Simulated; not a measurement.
# Ba2CaTeO6, PBE: a self-consistent calculation at fixed positions

Program: an electronic-structure code (development build), plane waves with its own PAW datasets. The cell matches entry 2311579 of the Crystallography Open Database, at 0.979 times its volume per atom.

## Input

Lengths are in Å, energies in eV and positions fractional. Keys for the starting density, mixing and convergence are left out.

```yaml
crystal:
  lattice:
    - [0.0, 4.147446, 4.147446]
    - [4.147446, 0.0, 4.147446]
    - [4.147446, 4.147446, 0.0]
  atoms:
    - { symbol: Ba, position: [0.25, 0.25, 0.25] }
    - { symbol: Ba, position: [0.75, 0.75, 0.75] }
    - { symbol: Ca, position: [0.0, 0.0, 0.0] }
    - { symbol: Te, position: [0.5, 0.5, 0.5] }
    - { symbol: O, position: [0.731, 0.269, 0.269] }
    - { symbol: O, position: [0.269, 0.731, 0.269] }
    - { symbol: O, position: [0.269, 0.731, 0.731] }
    - { symbol: O, position: [0.731, 0.269, 0.731] }
    - { symbol: O, position: [0.269, 0.269, 0.731] }
    - { symbol: O, position: [0.731, 0.731, 0.269] }
kpoints:
  mp_grid: { grid: [4, 4, 4], shift: [0.0, 0.0, 0.0] }
magnetization:
  spin_polarized: false
scf:
  occupations: { method: cold, width: 0.0433 }
  lower_state_search: "off"
hamiltonian:
  pseudopotentials: { kind: paw }
  xc: pbe
basis:
  ecutwfc: 420
```

## Result

- Free energy: -24109.0202 eV per cell, -2410.9020 eV per atom (its zero depends on the PAW datasets)
- Energy extrapolated to zero smearing: -24109.0202 eV per cell
- Valence electrons: 82
- k-points at the start of the run: 8
- Spin: not polarised

Electrons near each atom are the smooth valence density's integral over a sphere (radii in Å: Ba 1.40, Ca 1.40, Te 1.40, O 0.95). The spheres may overlap, only waves up to 11 Å⁻¹ are summed, and the values aren't ionic charges.

| Atom | Electrons |
|---|---|
| Ba 1 | 7.38 |
| Ba 2 | 7.38 |
| Ca 3 | 8.88 |
| Te 4 | 15.52 |
| O 5 | 5.76 |
| O 6 | 5.76 |
| O 7 | 5.76 |
| O 8 | 5.76 |
| O 9 | 5.76 |
| O 10 | 5.76 |

Long-wave Fourier components of the smooth valence density, as its integral over the cell times exp(-iG·r), in electrons:

| h k l | d, Å | Re | Im |
|---|---|---|---|
| 0 0 1 | 4.789 | -8.55 | 0.00 |
| 0 1 0 | 4.789 | -8.55 | 0.00 |
| 1 0 0 | 4.789 | -8.55 | 0.00 |
| 1 1 1 | 4.789 | -8.55 | 0.00 |
| 0 1 1 | 4.147 | 18.4 | 0.00 |
| 1 0 1 | 4.147 | 18.4 | 0.00 |
| 1 1 0 | 4.147 | 18.4 | 0.00 |
| 0 1 -1 | 2.933 | 12.6 | 0.00 |
| 1 0 -1 | 2.933 | 12.6 | 0.00 |
| 1 1 2 | 2.933 | 12.6 | 0.00 |
| 1 2 1 | 2.933 | 12.6 | 0.00 |
| 1 -1 0 | 2.933 | 12.6 | 0.00 |
| 2 1 1 | 2.933 | 12.6 | 0.00 |
| 0 1 2 | 2.501 | -2.08 | 0.00 |

This state isn't known to be the ground state.
